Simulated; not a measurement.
# PbFeO3, r2SCANh: a self-consistent calculation at fixed positions

Program: an electronic-structure code (development build), plane waves with its own PAW datasets. The cell is a known structure type with other elements put in, at an estimated volume. It was generated, and needn't be a real material.

## Input

Lengths are in Å, energies in eV and positions fractional. Keys for the starting density, mixing and convergence are left out.

```yaml
crystal:
  lattice:
    - [3.8204651, 0.0, 0.0]
    - [0.0, 3.8204651, 0.0]
    - [0.0, 0.0, 4.71454727]
  atoms:
    - { symbol: Pb, position: [0.0, 0.0, 0.0] }
    - { symbol: Fe, position: [0.5, 0.5, 0.5674], spin: 4.0 }
    - { symbol: O, position: [0.5, 0.5, 0.2102] }
    - { symbol: O, position: [0.5, 0.0, 0.6915] }
    - { symbol: O, position: [0.0, 0.5, 0.6915] }
kpoints:
  mp_grid: { grid: [3, 3, 2], shift: [0, 0, 0] }
magnetization:
  spin_polarized: true
scf:
  occupations: { method: fermi_dirac }
hamiltonian:
  pseudopotentials: { kind: paw }
  xc: r2scanh
basis:
  ecutwfc: 500
```

## Result

The hybrid ran on the mesh above. Its free energy and density were then corrected to a 5×5×4 mesh, by adding the change that an r2SCAN run showed between the two meshes.

- Free energy: -18108.3276 eV per cell, -3621.6655 eV per atom (its zero depends on the PAW datasets)
- Valence electrons: 48
- k-points at the start of the run: 6
- Spin: collinear
- Total spin moment of the cell: about 4.0 μB

Electrons near each atom are the smooth valence density's integral over a sphere (radii in Å: Pb 1.40, Fe 1.40, O 0.95). The spheres may overlap, only waves up to 11 Å⁻¹ are summed, and the values aren't ionic charges. The spin moments are the program's own, from other spheres that don't overlap.

| Atom | Electrons | Spin moment, μB |
|---|---|---|
| Pb 1 | 11.85 | 0.00 |
| Fe 2 | 16.36 | 3.15 |
| O 3 | 5.66 | 0.23 |
| O 4 | 5.68 | 0.01 |
| O 5 | 5.68 | 0.01 |

Long-wave Fourier components of the smooth valence density, as the integral over the cell of the density times exp(-iG·r), in electrons:

| h k l | d, Å | Re | Im |
|---|---|---|---|
| 0 0 1 | 4.715 | -4.42 | 10.3 |
| 0 1 0 | 3.821 | -8.34 | 0.00 |
| 1 0 0 | 3.821 | -8.34 | 0.00 |
| 0 1 1 | 2.968 | 16.4 | -0.24 |
| 0 1 -1 | 2.968 | 16.4 | 0.24 |
| 1 0 1 | 2.968 | 16.4 | -0.24 |
| 1 0 -1 | 2.968 | 16.4 | 0.24 |
| 1 1 0 | 2.701 | 12.9 | 0.00 |
| 1 -1 0 | 2.701 | 12.9 | 0.00 |
| 0 0 2 | 2.357 | 3.20 | -13.9 |
| 1 1 1 | 2.344 | 0.41 | -6.55 |
| 1 1 -1 | 2.344 | 0.41 | 6.55 |
| 1 -1 1 | 2.344 | 0.41 | -6.55 |
| 1 -1 -1 | 2.344 | 0.41 | 6.55 |

This state isn't known to be the ground state. The atoms' spin moments are those before the correction to the finer mesh. A hybrid can settle in a wrong state on a partly filled d or f shell, so these values are doubtful.
